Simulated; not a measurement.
# Sr4Zn4As6, r2SCAN: a self-consistent calculation at fixed positions

Program: an electronic-structure code (development build), plane waves with its own PAW datasets. The cell is strained, with displaced atoms. It was generated, and needn't be a real material.

## Input

Lengths are in Å, energies in eV and positions fractional. Keys for the starting density, mixing and convergence are left out.

```yaml
crystal:
  lattice:
    - [0.029546, 4.387867, -0.004319]
    - [8.398364, -2.137916, 0.268947]
    - [-1.374965, 2.196528, -9.890144]
  atoms:
    - { symbol: Sr, position: [0.282929, 0.874947, 0.33861] }
    - { symbol: Sr, position: [0.705552, 0.12672, 0.677541] }
    - { symbol: Sr, position: [0.447935, 0.747079, 0.941633] }
    - { symbol: Sr, position: [0.589965, 0.254856, 0.056828] }
    - { symbol: Zn, position: [0.03682, 0.766489, 0.701484] }
    - { symbol: Zn, position: [0.948764, 0.238449, 0.332019] }
    - { symbol: Zn, position: [0.420139, 0.481332, 0.658878] }
    - { symbol: Zn, position: [0.576022, 0.518114, 0.317702] }
    - { symbol: As, position: [0.082152, 0.028049, 0.885059] }
    - { symbol: As, position: [0.987742, 0.977435, 0.109236] }
    - { symbol: As, position: [0.118091, 0.492986, 0.219326] }
    - { symbol: As, position: [0.865604, 0.503302, 0.79558] }
    - { symbol: As, position: [0.36829, 0.225698, 0.467092] }
    - { symbol: As, position: [0.536223, 0.762439, 0.550971] }
kpoints:
  mp_grid: { grid: [4, 2, 2], shift: [0.0, 0.0, 0.5] }
magnetization:
  spin_polarized: false
scf:
  occupations: { method: cold, width: 0.1979 }
  lower_state_search: "off"
hamiltonian:
  pseudopotentials: { kind: paw }
  xc: r2scan
basis:
  ecutwfc: 500
```

## Result

- Free energy: -56722.4590 eV per cell, -4051.6042 eV per atom (its zero depends on the PAW datasets)
- Energy extrapolated to zero smearing: -56722.4590 eV per cell
- Valence electrons: 178
- k-points at the start of the run: 8
- Spin: not polarised

Electrons near each atom are the smooth valence density's integral over a sphere (radii in Å: Sr 1.40, Zn 1.40, As 1.40). The spheres may overlap, only waves up to 11 Å⁻¹ are summed, and the values aren't ionic charges.

| Atom | Electrons |
|---|---|
| Sr 1 | 8.02 |
| Sr 2 | 8.03 |
| Sr 3 | 8.02 |
| Sr 4 | 8.03 |
| Zn 5 | 11.26 |
| Zn 6 | 11.14 |
| Zn 7 | 11.14 |
| Zn 8 | 11.20 |
| As 9 | 14.24 |
| As 10 | 14.18 |
| As 11 | 14.24 |
| As 12 | 14.18 |
| As 13 | 14.17 |
| As 14 | 14.11 |

Long-wave Fourier components of the smooth valence density, as its integral over the cell times exp(-iG·r), in electrons:

| h k l | d, Å | Re | Im |
|---|---|---|---|
| 0 0 1 | 9.839 | -10.9 | 2.38 |
| 0 1 0 | 8.293 | -5.78 | -0.81 |
| 0 1 -1 | 6.952 | 33.6 | -0.19 |
| 0 1 1 | 5.867 | -3.61 | 3.54 |
| 0 0 2 | 4.920 | -18.0 | 1.87 |
| 0 1 -2 | 4.588 | 21.4 | -3.81 |
| 1 0 0 | 4.196 | 6.74 | -8.49 |
| 1 -1 1 | 4.173 | 13.5 | -8.04 |
| 0 2 0 | 4.147 | 10.7 | -1.17 |
| 1 0 1 | 4.125 | 21.1 | 2.27 |
| 1 -1 0 | 4.095 | 14.8 | -2.82 |
| 0 2 -1 | 4.078 | 23.5 | 3.70 |
| 0 1 2 | 3.946 | 43.0 | -3.00 |
| 1 0 -1 | 3.639 | 40.3 | 7.32 |

This state isn't known to be the ground state.
